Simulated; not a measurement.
# O2Ag, r2SCAN: a self-consistent calculation at fixed positions

Program: an electronic-structure code (development build), plane waves with its own PAW datasets. The cell is a crystal's, with a point defect. It was generated, and needn't be a real material.

## Input

Lengths are in Å, energies in eV and positions fractional. Keys for the starting density, mixing and convergence are left out.

```yaml
crystal:
  lattice:
    - [3.005124, -0.013228, -0.008324]
    - [-1.514018, 2.606346, -0.003215]
    - [-0.009568, -1.750758, 6.270289]
  atoms:
    - { symbol: O, position: [0.153018, 0.210226, 0.315362] }
    - { symbol: O, position: [0.893604, 0.748523, 0.680087] }
    - { symbol: Ag, position: [0.977293, 0.950178, 0.976568] }
kpoints:
  mp_grid: { grid: [7, 7, 3], shift: [0.5, 0.5, 0.5] }
magnetization:
  spin_polarized: false
scf:
  occupations: { method: fermi_dirac }
  lower_state_search: "off"
hamiltonian:
  pseudopotentials: { kind: paw }
  xc: r2scan
basis:
  ecutwfc: 500
```

## Result

- Free energy: -8730.8465 eV per cell, -2910.2822 eV per atom (its zero depends on the PAW datasets)
- Energy extrapolated to zero smearing: -8730.7566 eV per cell
- Valence electrons: 31
- k-points at the start of the run: 74
- Spin: not polarised

Electrons near each atom are the smooth valence density's integral over a sphere (radii in Å: O 0.95, Ag 1.40). The spheres may overlap, only waves up to 11 Å⁻¹ are summed, and the values aren't ionic charges.

| Atom | Electrons |
|---|---|
| O 1 | 5.19 |
| O 2 | 5.33 |
| Ag 3 | 18.25 |

Long-wave Fourier components of the smooth valence density, as its integral over the cell times exp(-iG·r), in electrons:

| h k l | d, Å | Re | Im |
|---|---|---|---|
| 0 0 1 | 6.265 | 12.0 | 2.41 |
| 0 0 2 | 3.133 | 6.51 | 3.54 |
| 1 -1 0 | 2.588 | 16.9 | -3.57 |
| 0 1 -1 | 2.577 | 17.4 | 2.57 |
| 1 0 0 | 2.565 | 16.0 | 0.81 |
| 1 -1 1 | 2.515 | 12.3 | -0.65 |
| 1 0 -1 | 2.503 | 13.6 | -0.52 |
| 0 1 0 | 2.502 | 11.1 | 3.45 |
| 1 -1 -1 | 2.285 | 3.71 | -1.41 |
| 0 1 -2 | 2.280 | 4.30 | -0.40 |
| 1 0 1 | 2.262 | 3.07 | 3.62 |
| 1 -1 2 | 2.143 | 3.13 | 2.63 |
| 1 0 -2 | 2.141 | 2.86 | -0.30 |
| 0 1 1 | 2.132 | 2.25 | 3.18 |

This state isn't known to be the ground state.
